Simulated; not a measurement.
# Al6P6O24, a composed functional: a self-consistent calculation at fixed positions

Program: an electronic-structure code (development build), plane waves with its own PAW datasets. The cell is a slab in vacuum. It was generated, and needn't be a real material.

## Input

Lengths are in Å, energies in eV and positions fractional. Keys for the starting density, mixing and convergence are left out.

```yaml
crystal:
  lattice:
    - [4.828402, 0.0, 0.0]
    - [0.070883, 6.59232, 0.0]
    - [0.0, 0.0, 30.55721216]
  atoms:
    - { symbol: Al, position: [0.353831, 0.617339, 0.32248681] }
    - { symbol: Al, position: [0.851476, 0.113038, 0.39273551] }
    - { symbol: Al, position: [0.38329, 0.58566, 0.47895925] }
    - { symbol: Al, position: [0.835388, 0.123537, 0.56242802] }
    - { symbol: Al, position: [0.320803, 0.572297, 0.63447964] }
    - { symbol: Al, position: [0.822856, 0.076796, 0.72183326] }
    - { symbol: P, position: [0.882969, 0.376407, 0.31597589] }
    - { symbol: P, position: [0.380209, 0.85423, 0.39368674] }
    - { symbol: P, position: [0.863022, 0.340778, 0.4780121] }
    - { symbol: P, position: [0.326519, 0.831109, 0.55579147] }
    - { symbol: P, position: [0.841655, 0.325368, 0.64054431] }
    - { symbol: P, position: [0.337667, 0.832827, 0.71482879] }
    - { symbol: O, position: [0.091038, 0.234938, 0.28664863] }
    - { symbol: O, position: [0.588063, 0.742873, 0.36148051] }
    - { symbol: O, position: [0.099774, 0.220663, 0.43498671] }
    - { symbol: O, position: [0.617054, 0.711365, 0.51567931] }
    - { symbol: O, position: [0.067377, 0.251488, 0.60223181] }
    - { symbol: O, position: [0.526732, 0.697207, 0.68669423] }
    - { symbol: O, position: [0.604548, 0.988019, 0.27816674] }
    - { symbol: O, position: [0.128652, 0.468475, 0.35873941] }
    - { symbol: O, position: [0.673226, 0.990811, 0.4373664] }
    - { symbol: O, position: [0.063265, 0.488245, 0.52063612] }
    - { symbol: O, position: [0.623039, 0.002875, 0.59973546] }
    - { symbol: O, position: [0.114783, 0.442804, 0.67230511] }
    - { symbol: O, position: [0.150712, 0.719725, 0.28025437] }
    - { symbol: O, position: [0.6553, 0.243598, 0.3620842] }
    - { symbol: O, position: [0.144131, 0.786831, 0.43324497] }
    - { symbol: O, position: [0.616832, 0.254631, 0.51985784] }
    - { symbol: O, position: [0.080733, 0.72308, 0.59416761] }
    - { symbol: O, position: [0.583383, 0.221556, 0.67232877] }
    - { symbol: O, position: [0.650146, 0.488463, 0.28314558] }
    - { symbol: O, position: [0.143019, 0.975049, 0.35812348] }
    - { symbol: O, position: [0.639736, 0.493862, 0.44313738] }
    - { symbol: O, position: [0.126952, 0.975469, 0.52443041] }
    - { symbol: O, position: [0.565865, 0.456372, 0.59595013] }
    - { symbol: O, position: [0.0959, 0.955673, 0.67975175] }
kpoints:
  mp_grid: { grid: [4, 3, 1], shift: [0.0, 0.0, 0.0] }
magnetization:
  spin_polarized: false
scf:
  occupations: { method: fermi_dirac }
  lower_state_search: "off"
hamiltonian:
  pseudopotentials: { kind: paw }
  xc:
    exchange: { pbe: { weight: 1.0, kappa: 1.227, mu: 0.101 } }
    correlation: pbe
efield:
  axis: 3
  dipole_correction: true
basis:
  ecutwfc: 420
```

## Result

- Free energy: -20886.9939 eV per cell, -580.1943 eV per atom (its zero depends on the PAW datasets)
- Energy extrapolated to zero smearing: -20886.7107 eV per cell
- Valence electrons: 192
- k-points at the start of the run: 7
- Spin: not polarised

Electrons near each atom are the smooth valence density's integral over a sphere (radii in Å: Al 1.40, P 1.39, O 0.95). The spheres may overlap, only waves up to 11 Å⁻¹ are summed, and the values aren't ionic charges.

| Atom | Electrons |
|---|---|
| Al 1 | 3.47 |
| Al 2 | 4.23 |
| Al 3 | 3.03 |
| Al 4 | 3.37 |
| Al 5 | 3.24 |
| Al 6 | 1.91 |
| P 7 | 6.23 |
| P 8 | 6.46 |
| P 9 | 5.26 |
| P 10 | 5.32 |
| P 11 | 5.97 |
| P 12 | 5.93 |
| O 13 | 5.51 |
| O 14 | 5.81 |
| O 15 | 5.51 |
| O 16 | 5.50 |
| O 17 | 5.72 |
| O 18 | 5.80 |
| O 19 | 5.02 |
| O 20 | 5.58 |
| O 21 | 5.49 |
| O 22 | 5.48 |
| O 23 | 5.53 |
| O 24 | 5.68 |
| O 25 | 5.36 |
| O 26 | 5.69 |
| O 27 | 5.56 |
| O 28 | 5.59 |
| O 29 | 5.55 |
| O 30 | 5.58 |
| O 31 | 5.61 |
| O 32 | 5.61 |
| O 33 | 5.66 |
| O 34 | 5.66 |
| O 35 | 5.51 |
| O 36 | 5.60 |

Long-wave Fourier components of the smooth valence density, as its integral over the cell times exp(-iG·r), in electrons:

| h k l | d, Å | Re | Im |
|---|---|---|---|
| 0 0 1 | 30.557 | -127 | -9.36 |
| 0 0 2 | 15.279 | 8.28 | 1.95 |
| 0 0 3 | 10.186 | 42.4 | 9.56 |
| 0 0 4 | 7.639 | -11.2 | -4.94 |
| 0 1 0 | 6.592 | -1.76 | -2.31 |
| 0 1 1 | 6.444 | 1.75 | 5.09 |
| 0 1 -1 | 6.444 | 1.80 | 0.20 |
| 0 0 5 | 6.111 | -20.3 | -7.06 |
| 0 1 2 | 6.053 | -3.53 | 1.17 |
| 0 1 -2 | 6.053 | 2.15 | -3.51 |
| 0 1 3 | 5.534 | 4.34 | -11.9 |
| 0 1 -3 | 5.534 | -5.96 | 4.69 |
| 0 0 6 | 5.093 | 7.14 | 2.58 |
| 0 1 4 | 4.991 | -2.89 | 11.6 |

This state isn't known to be the ground state.
